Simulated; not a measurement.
# O6Ba2YRu, LDA: a self-consistent calculation at fixed positions

Program: an electronic-structure code (development build), plane waves with its own PAW datasets. The cell is strained, with displaced atoms. It was generated, and needn't be a real material.

## Input

Lengths are in Å, energies in eV and positions fractional. Keys for the starting density, mixing and convergence are left out.

```yaml
crystal:
  lattice:
    - [-0.146641, 4.08384, 4.111644]
    - [4.190388, -0.214419, 4.179422]
    - [4.011992, 3.973223, -0.036024]
  atoms:
    - { symbol: O, position: [0.771781, 0.256082, 0.244537] }
    - { symbol: O, position: [0.259286, 0.686221, 0.305902] }
    - { symbol: O, position: [0.242706, 0.753095, 0.727705] }
    - { symbol: O, position: [0.750352, 0.258875, 0.704632] }
    - { symbol: O, position: [0.214184, 0.279516, 0.754317] }
    - { symbol: O, position: [0.714287, 0.756926, 0.236362] }
    - { symbol: Ba, position: [0.241514, 0.226395, 0.28258] }
    - { symbol: Ba, position: [0.73389, 0.732486, 0.785026] }
    - { symbol: "Y", position: [0.009688, 0.984622, 0.982007] }
    - { symbol: Ru, position: [0.480364, 0.496653, 0.491145] }
kpoints:
  mp_grid: { grid: [4, 4, 4], shift: [0.0, 0.0, 0.0] }
magnetization:
  spin_polarized: false
scf:
  occupations: { method: methfessel_paxton, width: 0.0531 }
  lower_state_search: "off"
hamiltonian:
  pseudopotentials: { kind: paw }
  xc: lda
basis:
  ecutwfc: 420
```

## Result

- Free energy: -24403.0369 eV per cell, -2440.3037 eV per atom (its zero depends on the PAW datasets)
- Energy extrapolated to zero smearing: -24403.0361 eV per cell
- Valence electrons: 83
- k-points at the start of the run: 36
- Spin: not polarised

Electrons near each atom are the smooth valence density's integral over a sphere (radii in Å: O 0.95, Ba 1.40, Y 1.40, Ru 1.40). The spheres may overlap, only waves up to 11 Å⁻¹ are summed, and the values aren't ionic charges.

| Atom | Electrons |
|---|---|
| O 1 | 5.60 |
| O 2 | 5.82 |
| O 3 | 5.68 |
| O 4 | 5.63 |
| O 5 | 5.66 |
| O 6 | 5.64 |
| Ba 7 | 7.40 |
| Ba 8 | 7.39 |
| Y 9 | 9.45 |
| Ru 10 | 16.10 |

Long-wave Fourier components of the smooth valence density, as its integral over the cell times exp(-iG·r), in electrons:

| h k l | d, Å | Re | Im |
|---|---|---|---|
| 0 1 0 | 4.977 | -7.90 | 0.09 |
| 1 0 0 | 4.870 | -4.30 | -1.97 |
| 0 0 1 | 4.700 | -8.02 | 0.31 |
| 1 1 1 | 4.645 | -8.89 | -1.57 |
| 0 1 1 | 4.165 | 18.0 | 3.26 |
| 1 1 0 | 4.162 | 18.2 | -0.80 |
| 1 0 1 | 4.125 | 18.7 | 7.64 |
| 1 -1 0 | 3.052 | 12.9 | 4.70 |
| 0 1 -1 | 2.967 | 13.4 | 0.54 |
| 1 2 1 | 2.953 | 11.6 | 6.51 |
| 1 0 -1 | 2.935 | 11.6 | 1.06 |
| 2 1 1 | 2.895 | 11.9 | -0.26 |
| 1 1 2 | 2.823 | 11.5 | 2.23 |
| 0 2 1 | 2.575 | -6.15 | 0.48 |

This state isn't known to be the ground state.
